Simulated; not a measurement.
# Cr4Ir2, PBEsol: a self-consistent calculation at fixed positions

Program: an electronic-structure code (development build), plane waves with its own PAW datasets. The cell is a known structure type with other elements put in, at an estimated volume. It was generated, and needn't be a real material.

## Input

Lengths are in Å, energies in eV and positions fractional. Keys for the starting density, mixing and convergence are left out.

```yaml
crystal:
  lattice:
    - [3.448872, 0.0, 0.0]
    - [0.0, 3.448872, 0.0]
    - [0.0, 0.0, 6.090419]
  atoms:
    - { symbol: Cr, position: [0.0, 0.0, 0.0] }
    - { symbol: Cr, position: [0.5, 0.5, 0.0] }
    - { symbol: Cr, position: [0.5, 0.0, 0.675] }
    - { symbol: Cr, position: [0.0, 0.5, 0.325] }
    - { symbol: Ir, position: [0.5, 0.0, 0.275] }
    - { symbol: Ir, position: [0.0, 0.5, 0.725] }
kpoints:
  mp_grid: { grid: [5, 5, 3], shift: [0.5, 0.5, 0.0] }
magnetization:
  spin_polarized: false
scf:
  occupations: { method: fermi_dirac }
  lower_state_search: "off"
hamiltonian:
  pseudopotentials: { kind: paw }
  xc: pbesol
basis:
  ecutwfc: 420
```

## Result

- Free energy: -36992.0622 eV per cell, -6165.3437 eV per atom (its zero depends on the PAW datasets)
- Energy extrapolated to zero smearing: -36991.9346 eV per cell
- Valence electrons: 90
- k-points at the start of the run: 12
- Spin: not polarised

Electrons near each atom are the smooth valence density's integral over a sphere (radii in Å: Cr 1.40, Ir 1.40). The spheres may overlap, only waves up to 11 Å⁻¹ are summed, and the values aren't ionic charges.

| Atom | Electrons |
|---|---|
| Cr 1 | 14.62 |
| Cr 2 | 14.62 |
| Cr 3 | 14.09 |
| Cr 4 | 14.09 |
| Ir 5 | 16.66 |
| Ir 6 | 16.66 |

Long-wave Fourier components of the smooth valence density, as its integral over the cell times exp(-iG·r), in electrons:

| h k l | d, Å | Re | Im |
|---|---|---|---|
| 0 0 1 | 6.090 | 9.13 | 0.00 |
| 0 0 2 | 3.045 | -11.2 | 0.00 |
| 0 1 1 | 3.001 | 0.00 | -2.87 |
| 0 1 -1 | 3.001 | 0.00 | 2.87 |
| 1 0 1 | 3.001 | 0.00 | 2.87 |
| 1 0 -1 | 3.001 | 0.00 | -2.87 |
| 1 1 0 | 2.439 | -15.6 | 0.00 |
| 1 -1 0 | 2.439 | -15.6 | 0.00 |
| 0 1 2 | 2.283 | 0.00 | -7.82 |
| 0 1 -2 | 2.283 | 0.00 | 7.82 |
| 1 0 2 | 2.283 | 0.00 | 7.82 |
| 1 0 -2 | 2.283 | 0.00 | -7.82 |
| 1 1 1 | 2.264 | 23.9 | 0.00 |
| 1 1 -1 | 2.264 | 23.9 | 0.00 |

This state isn't known to be the ground state.
